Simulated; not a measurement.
# TaS2, r2SCAN: a self-consistent calculation at fixed positions

Program: an electronic-structure code (development build), plane waves with its own PAW datasets. The cell matches entry 1537360 of the Crystallography Open Database, at 0.993 times its volume per atom.

## Input

Lengths are in Å, energies in eV and positions fractional. Keys for the starting density, mixing and convergence are left out.

```yaml
crystal:
  lattice:
    - [3.34235187, 0.0, 0.0]
    - [-1.67117593, 2.89456651, 0.0]
    - [0.0, 0.0, 5.84662147]
  atoms:
    - { symbol: Ta, position: [0.0, 0.0, 0.0] }
    - { symbol: S, position: [0.3333, 0.6667, 0.25] }
    - { symbol: S, position: [0.6667, 0.3333, 0.75] }
kpoints:
  mp_grid: { grid: [6, 6, 3], shift: [0.0, 0.0, 0.0] }
magnetization:
  spin_polarized: false
scf:
  occupations: { method: fermi_dirac, width: 0.0227 }
  lower_state_search: "off"
hamiltonian:
  pseudopotentials: { kind: paw }
  xc: r2scan
basis:
  ecutwfc: 500
```

## Result

- Free energy: -11759.3608 eV per cell, -3919.7869 eV per atom (its zero depends on the PAW datasets)
- Energy extrapolated to zero smearing: -11759.3575 eV per cell
- Valence electrons: 25
- k-points at the start of the run: 34
- Spin: not polarised

Electrons near each atom are the smooth valence density's integral over a sphere (radii in Å: Ta 1.40, S 1.32). The spheres may overlap, only waves up to 11 Å⁻¹ are summed, and the values aren't ionic charges.

| Atom | Electrons |
|---|---|
| Ta 1 | 11.45 |
| S 2 | 5.58 |
| S 3 | 5.58 |

Long-wave Fourier components of the smooth valence density, as its integral over the cell times exp(-iG·r), in electrons:

| h k l | d, Å | Re | Im |
|---|---|---|---|
| 0 0 1 | 5.847 | 10.5 | 0.00 |
| 0 0 2 | 2.923 | 1.28 | 0.00 |
| 0 1 0 | 2.895 | 3.80 | 0.00 |
| 1 0 0 | 2.895 | 3.80 | 0.00 |
| 1 -1 0 | 2.895 | 3.80 | 0.00 |
| 0 1 1 | 2.594 | 8.79 | 0.00 |
| 0 1 -1 | 2.594 | 1.96 | 0.00 |
| 1 0 1 | 2.594 | 1.96 | 0.00 |
| 1 0 -1 | 2.594 | 8.79 | 0.00 |
| 1 -1 1 | 2.594 | 8.79 | 0.00 |
| 1 -1 -1 | 2.594 | 1.96 | 0.00 |
| 0 1 2 | 2.057 | 4.71 | 0.00 |
| 0 1 -2 | 2.057 | 4.45 | 0.00 |
| 1 0 2 | 2.057 | 4.45 | 0.00 |

This state isn't known to be the ground state.
